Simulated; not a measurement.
# WCs2AlCl5, PBE0: a self-consistent calculation at fixed positions

Program: an electronic-structure code (development build), plane waves with its own PAW datasets. The cell is a crystal's, with a point defect. It was generated, and needn't be a real material.

## Input

Lengths are in Å, energies in eV and positions fractional. Keys for the starting density, mixing and convergence are left out.

```yaml
crystal:
  lattice:
    - [-0.126939, 5.19046, 5.182575]
    - [5.150546, 0.01458, 5.041056]
    - [5.023379, 4.921775, 0.141747]
  atoms:
    - { symbol: W, position: [0.055573, 0.983684, 0.960852] }
    - { symbol: Cs, position: [0.250341, 0.259981, 0.232886] }
    - { symbol: Cs, position: [0.737507, 0.750365, 0.743023] }
    - { symbol: Al, position: [0.254623, 0.743501, 0.777744] }
    - { symbol: Cl, position: [0.79075, 0.236634, 0.706828] }
    - { symbol: Cl, position: [0.761261, 0.267609, 0.217573] }
    - { symbol: Cl, position: [0.2473, 0.763643, 0.207709] }
    - { symbol: Cl, position: [0.759464, 0.78501, 0.218941] }
    - { symbol: Cl, position: [0.210698, 0.254269, 0.773528] }
kpoints:
  mp_grid: { grid: [2, 2, 2], shift: [0, 0, 0] }
magnetization:
  spin_polarized: false
scf:
  occupations: { method: fermi_dirac, width: 0.0154 }
hamiltonian:
  pseudopotentials: { kind: paw }
  xc: pbe0
basis:
  ecutwfc: 420
```

## Result

The hybrid ran on the mesh above. Its free energy and density were then corrected to a 3×3×3 mesh, by adding the change that a PBE run showed between the two meshes.

- Free energy: -27678.9630 eV per cell, -3075.4403 eV per atom (its zero depends on the PAW datasets)
- Valence electrons: 70
- k-points at the start of the run: 8
- Spin: not polarised

Electrons near each atom are the smooth valence density's integral over a sphere (radii in Å: W 1.40, Cs 1.40, Al 1.40, Cl 1.28). The spheres may overlap, only waves up to 11 Å⁻¹ are summed, and the values aren't ionic charges.

| Atom | Electrons |
|---|---|
| W 1 | 12.64 |
| Cs 2 | 6.70 |
| Cs 3 | 6.70 |
| Al 4 | 2.14 |
| Cl 5 | 6.22 |
| Cl 6 | 6.19 |
| Cl 7 | 6.39 |
| Cl 8 | 6.24 |
| Cl 9 | 6.41 |

Long-wave Fourier components of the smooth valence density, as its integral over the cell times exp(-iG·r), in electrons:

| h k l | d, Å | Re | Im |
|---|---|---|---|
| 1 0 0 | 6.072 | 14.3 | 0.34 |
| 1 1 1 | 5.876 | 14.0 | -3.91 |
| 0 1 0 | 5.846 | 12.6 | -3.09 |
| 0 0 1 | 5.656 | 14.9 | -1.19 |
| 0 1 1 | 5.146 | 12.9 | 5.15 |
| 1 0 1 | 5.038 | 6.39 | -2.36 |
| 1 1 0 | 5.035 | 6.15 | -4.77 |
| 1 -1 0 | 3.693 | 10.8 | -0.84 |
| 2 1 1 | 3.666 | 4.43 | -3.49 |
| 1 2 1 | 3.603 | 11.6 | 4.55 |
| 1 0 -1 | 3.595 | 9.84 | -8.21 |
| 1 1 2 | 3.514 | 11.7 | -0.38 |
| 0 1 -1 | 3.466 | 4.57 | 0.19 |
| 1 -1 -1 | 3.149 | 8.08 | -8.42 |

This state isn't known to be the ground state.
